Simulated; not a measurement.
# Au2Sr2Br2, PBE: a self-consistent calculation at fixed positions

Program: an electronic-structure code (development build), plane waves with its own PAW datasets. The cell is a known structure type with other elements put in, at an estimated volume. It was generated, and needn't be a real material.

## Input

Lengths are in Å, energies in eV and positions fractional. Keys for the starting density, mixing and convergence are left out.

```yaml
crystal:
  lattice:
    - [2.395167, 4.148551, 0.0]
    - [-2.395167, 4.148551, 0.0]
    - [0.0, 0.0, 8.916256]
  atoms:
    - { symbol: Au, position: [0.0, 0.0, 0.0] }
    - { symbol: Au, position: [0.0, 0.0, 0.5] }
    - { symbol: Sr, position: [0.3333, 0.3334, 0.25] }
    - { symbol: Sr, position: [0.6666, 0.6667, 0.75] }
    - { symbol: Br, position: [0.3333, 0.3334, 0.75] }
    - { symbol: Br, position: [0.6666, 0.6667, 0.25] }
kpoints:
  mp_grid: { grid: [4, 4, 2], shift: [0.0, 0.0, 0.5] }
magnetization:
  spin_polarized: false
scf:
  occupations: { method: fermi_dirac }
  lower_state_search: "off"
hamiltonian:
  pseudopotentials: { kind: paw }
  xc: pbe
total_charge: -2
basis:
  ecutwfc: 420
```

## Result

- Free energy: -38939.6362 eV per cell, -6489.9394 eV per atom (its zero depends on the PAW datasets)
- Energy extrapolated to zero smearing: -38939.5860 eV per cell
- Valence electrons: 74
- k-points at the start of the run: 7
- Spin: not polarised

Electrons near each atom are the smooth valence density's integral over a sphere (radii in Å: Au 1.40, Sr 1.40, Br 1.40). The spheres may overlap, only waves up to 11 Å⁻¹ are summed, and the values aren't ionic charges.

| Atom | Electrons |
|---|---|
| Au 1 | 17.86 |
| Au 2 | 17.86 |
| Sr 3 | 8.23 |
| Sr 4 | 8.23 |
| Br 5 | 6.32 |
| Br 6 | 6.32 |

Long-wave Fourier components of the smooth valence density, as its integral over the cell times exp(-iG·r), in electrons:

| h k l | d, Å | Re | Im |
|---|---|---|---|
| 0 0 2 | 4.458 | 7.72 | 0.00 |
| 1 1 0 | 4.149 | 18.7 | 0.00 |
| 0 1 0 | 4.149 | 18.7 | 0.00 |
| 1 0 0 | 4.149 | 18.7 | 0.00 |
| 1 1 1 | 3.761 | 3.09 | 0.00 |
| 1 1 -1 | 3.761 | -3.09 | 0.00 |
| 0 1 1 | 3.761 | -3.08 | 0.00 |
| 0 1 -1 | 3.761 | 3.08 | 0.00 |
| 1 0 1 | 3.761 | -3.08 | 0.00 |
| 1 0 -1 | 3.761 | 3.08 | 0.00 |
| 1 1 2 | 3.037 | 31.4 | 0.00 |
| 1 1 -2 | 3.037 | 31.4 | 0.00 |
| 0 1 2 | 3.037 | 31.4 | 0.00 |
| 0 1 -2 | 3.037 | 31.4 | 0.00 |

This state isn't known to be the ground state.
